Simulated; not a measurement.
# V2O4, PBE +U: a self-consistent calculation at fixed positions

Program: an electronic-structure code (development build), plane waves with its own PAW datasets. The cell is a known structure type with other elements put in, at an estimated volume. It was generated, and needn't be a real material.

## Input

Lengths are in Å, energies in eV and positions fractional. Keys for the starting density, mixing and convergence are left out.

```yaml
crystal:
  lattice:
    - [4.53728342, 0.0, 0.0]
    - [0.0, 4.53728342, 0.0]
    - [0.0, 0.0, 2.98259086]
  atoms:
    - { symbol: V, position: [0.0, 0.0, 0.0], spin: 2.0 }
    - { symbol: V, position: [0.5, 0.5, 0.5], spin: 2.0 }
    - { symbol: O, position: [0.304, 0.304, 0.0] }
    - { symbol: O, position: [0.696, 0.696, 0.0] }
    - { symbol: O, position: [0.804, 0.196, 0.5] }
    - { symbol: O, position: [0.196, 0.804, 0.5] }
kpoints:
  mp_grid: { grid: [4, 4, 6], shift: [0.0, 0.0, 0.5] }
magnetization:
  spin_polarized: true
scf:
  occupations: { method: fermi_dirac, width: 0.0239 }
hamiltonian:
  pseudopotentials: { kind: paw }
  xc: pbe
  hubbard:
    sites: [{ species: V, l: d, u_eff: 6.01 }]
    projectors: all-electron-ortho-atomic
basis:
  ecutwfc: 420
```

## Result

- Free energy: -8088.7702 eV per cell, -1348.1284 eV per atom (its zero depends on the PAW datasets)
- Energy extrapolated to zero smearing: -8088.7702 eV per cell
- Valence electrons: 50
- k-points at the start of the run: 18
- Spin: collinear
- Total spin moment of the cell: about 2.0 μB

Electrons near each atom are the smooth valence density's integral over a sphere (radii in Å: V 1.40, O 0.95). The spheres may overlap, only waves up to 11 Å⁻¹ are summed, and the values aren't ionic charges. The spin moments are the program's own, from other spheres that don't overlap.

| Atom | Electrons | Spin moment, μB |
|---|---|---|
| V 1 | 13.01 | 0.91 |
| V 2 | 13.01 | 0.91 |
| O 3 | 5.77 | -0.07 |
| O 4 | 5.77 | -0.07 |
| O 5 | 5.77 | -0.07 |
| O 6 | 5.77 | -0.07 |

Long-wave Fourier components of the smooth valence density, as its integral over the cell times exp(-iG·r), in electrons:

| h k l | d, Å | Re | Im |
|---|---|---|---|
| 1 1 0 | 3.208 | 18.9 | 0.00 |
| 1 -1 0 | 3.208 | 18.9 | 0.00 |
| 0 1 1 | 2.492 | 8.75 | 0.00 |
| 0 1 -1 | 2.492 | 8.75 | 0.00 |
| 1 0 1 | 2.492 | 8.75 | 0.00 |
| 1 0 -1 | 2.492 | 8.75 | 0.00 |
| 0 2 0 | 2.269 | 1.90 | 0.00 |
| 2 0 0 | 2.269 | 1.90 | 0.00 |
| 1 1 1 | 2.184 | -12.1 | 0.00 |
| 1 1 -1 | 2.184 | -12.1 | 0.00 |
| 1 -1 1 | 2.184 | 12.1 | 0.00 |
| 1 -1 -1 | 2.184 | 12.1 | 0.00 |
| 1 2 0 | 2.029 | 7.54 | 0.00 |
| 1 -2 0 | 2.029 | -7.54 | 0.00 |

This state isn't known to be the ground state.
